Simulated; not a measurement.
# PSm, PBE: a self-consistent calculation at fixed positions

Program: an electronic-structure code (development build), plane waves with its own PAW datasets. The cell is a known structure type with other elements put in, at an estimated volume. It was generated, and needn't be a real material.

## Input

Lengths are in Å, energies in eV and positions fractional. Keys for the starting density, mixing and convergence are left out.

```yaml
crystal:
  lattice:
    - [0.0, 2.95138401, 2.95138401]
    - [2.95138401, 0.0, 2.95138401]
    - [2.95138401, 2.95138401, 0.0]
  atoms:
    - { symbol: P, position: [0.5, 0.5, 0.5] }
    - { symbol: Sm, position: [0.0, 0.0, 0.0] }
kpoints:
  mp_grid: { grid: [5, 5, 5], shift: [0.0, 0.0, 0.0] }
magnetization:
  spin_polarized: false
scf:
  occupations: { method: fermi_dirac }
  lower_state_search: "off"
hamiltonian:
  pseudopotentials: { kind: paw }
  xc: pbe
basis:
  ecutwfc: 420
```

## Result

- Free energy: -8998.6276 eV per cell, -4499.3138 eV per atom (its zero depends on the PAW datasets)
- Energy extrapolated to zero smearing: -8998.2223 eV per cell
- Valence electrons: 21
- k-points at the start of the run: 10
- Spin: not polarised

Electrons near each atom are the smooth valence density's integral over a sphere (radii in Å: P 1.39, Sm 1.40). The spheres may overlap, only waves up to 11 Å⁻¹ are summed, and the values aren't ionic charges.

| Atom | Electrons |
|---|---|
| P 1 | 4.48 |
| Sm 2 | 13.63 |

Long-wave Fourier components of the smooth valence density, as its integral over the cell times exp(-iG·r), in electrons:

| h k l | d, Å | Re | Im |
|---|---|---|---|
| 0 0 1 | 3.408 | 7.31 | 0.00 |
| 0 1 0 | 3.408 | 7.31 | 0.00 |
| 1 0 0 | 3.408 | 7.31 | 0.00 |
| 1 1 1 | 3.408 | 7.31 | 0.00 |
| 0 1 1 | 2.951 | 10.2 | 0.00 |
| 1 0 1 | 2.951 | 10.2 | 0.00 |
| 1 1 0 | 2.951 | 10.2 | 0.00 |
| 0 1 -1 | 2.087 | 5.87 | 0.00 |
| 1 0 -1 | 2.087 | 5.87 | 0.00 |
| 1 1 2 | 2.087 | 5.87 | 0.00 |
| 1 2 1 | 2.087 | 5.87 | 0.00 |
| 1 -1 0 | 2.087 | 5.87 | 0.00 |
| 2 1 1 | 2.087 | 5.87 | 0.00 |
| 1 1 -1 | 1.780 | 4.08 | 0.00 |

This state isn't known to be the ground state.
